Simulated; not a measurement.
# Si8S8Zr7, r2SCAN: a self-consistent calculation at fixed positions

Program: an electronic-structure code (development build), plane waves with its own PAW datasets. The cell is a crystal's, with a point defect. It was generated, and needn't be a real material.

## Input

Lengths are in Å, energies in eV and positions fractional. Keys for the starting density, mixing and convergence are left out.

```yaml
crystal:
  lattice:
    - [7.189804, 3.750334, -0.184572]
    - [0.197312, 7.106043, -0.210849]
    - [3.455613, -0.140998, 8.107668]
  atoms:
    - { symbol: Si, position: [0.989779, 0.997167, 0.993096] }
    - { symbol: Si, position: [0.991243, 0.498408, 0.997579] }
    - { symbol: Si, position: [0.499404, 0.254512, 0.993629] }
    - { symbol: Si, position: [0.490359, 0.780269, 0.010534] }
    - { symbol: Si, position: [0.237663, 0.142843, 0.007874] }
    - { symbol: Si, position: [0.253046, 0.634662, 0.990157] }
    - { symbol: Si, position: [0.743321, 0.373843, 0.004291] }
    - { symbol: Si, position: [0.742056, 0.86556, 0.999711] }
    - { symbol: S, position: [0.185448, 0.152204, 0.623522] }
    - { symbol: S, position: [0.183852, 0.659449, 0.615135] }
    - { symbol: S, position: [0.678089, 0.417479, 0.631228] }
    - { symbol: S, position: [0.688787, 0.910749, 0.613469] }
    - { symbol: S, position: [0.045176, 0.471641, 0.375636] }
    - { symbol: S, position: [0.07658, 0.956467, 0.366633] }
    - { symbol: S, position: [0.555013, 0.212025, 0.383913] }
    - { symbol: S, position: [0.563839, 0.7196, 0.372451] }
    - { symbol: Zr, position: [0.355075, 0.093806, 0.275615] }
    - { symbol: Zr, position: [0.375908, 0.555683, 0.266537] }
    - { symbol: Zr, position: [0.865739, 0.31668, 0.270823] }
    - { symbol: Zr, position: [0.875123, 0.817435, 0.266033] }
    - { symbol: Zr, position: [0.399057, 0.30298, 0.719695] }
    - { symbol: Zr, position: [0.395905, 0.79744, 0.729936] }
    - { symbol: Zr, position: [0.880919, 0.565091, 0.729411] }
kpoints:
  mp_grid: { grid: [3, 3, 3], shift: [0.5, 0.5, 0.0] }
magnetization:
  spin_polarized: false
scf:
  occupations: { method: fermi_dirac }
  lower_state_search: "off"
hamiltonian:
  pseudopotentials: { kind: paw }
  xc: r2scan
basis:
  ecutwfc: 500
```

## Result

- Free energy: -41750.0015 eV per cell, -1815.2175 eV per atom (its zero depends on the PAW datasets)
- Energy extrapolated to zero smearing: -41749.9302 eV per cell
- Valence electrons: 164
- k-points at the start of the run: 14
- Spin: not polarised

Electrons near each atom are the smooth valence density's integral over a sphere (radii in Å: Si 1.40, S 1.32, Zr 1.40). The spheres may overlap, only waves up to 11 Å⁻¹ are summed, and the values aren't ionic charges.

| Atom | Electrons |
|---|---|
| Si 1 | 3.46 |
| Si 2 | 3.62 |
| Si 3 | 3.52 |
| Si 4 | 3.64 |
| Si 5 | 3.62 |
| Si 6 | 3.56 |
| Si 7 | 3.49 |
| Si 8 | 3.63 |
| S 9 | 5.40 |
| S 10 | 5.36 |
| S 11 | 5.49 |
| S 12 | 5.46 |
| S 13 | 5.58 |
| S 14 | 5.46 |
| S 15 | 5.56 |
| S 16 | 5.48 |
| Zr 17 | 10.10 |
| Zr 18 | 10.05 |
| Zr 19 | 10.06 |
| Zr 20 | 10.06 |
| Zr 21 | 10.03 |
| Zr 22 | 10.05 |
| Zr 23 | 9.99 |

Long-wave Fourier components of the smooth valence density, as its integral over the cell times exp(-iG·r), in electrons:

| h k l | d, Å | Re | Im |
|---|---|---|---|
| 0 0 1 | 8.135 | -13.8 | -11.0 |
| 1 0 0 | 6.541 | -8.40 | -5.55 |
| 1 0 1 | 6.447 | 6.45 | -7.50 |
| 1 1 0 | 6.435 | -9.33 | -2.48 |
| 0 1 0 | 6.048 | -9.72 | 2.69 |
| 0 1 -1 | 5.487 | 6.07 | 8.40 |
| 1 1 1 | 5.418 | 5.25 | -7.87 |
| 1 1 -1 | 4.743 | -1.51 | 6.68 |
| 0 1 1 | 4.399 | -3.60 | -7.04 |
| 1 0 -1 | 4.348 | -2.19 | 8.75 |
| 1 0 2 | 4.265 | 4.53 | 6.74 |
| 0 0 2 | 4.068 | -36.3 | 0.52 |
| 2 1 1 | 3.978 | 7.38 | -2.60 |
| 2 1 0 | 3.843 | -3.89 | -7.65 |

This state isn't known to be the ground state.
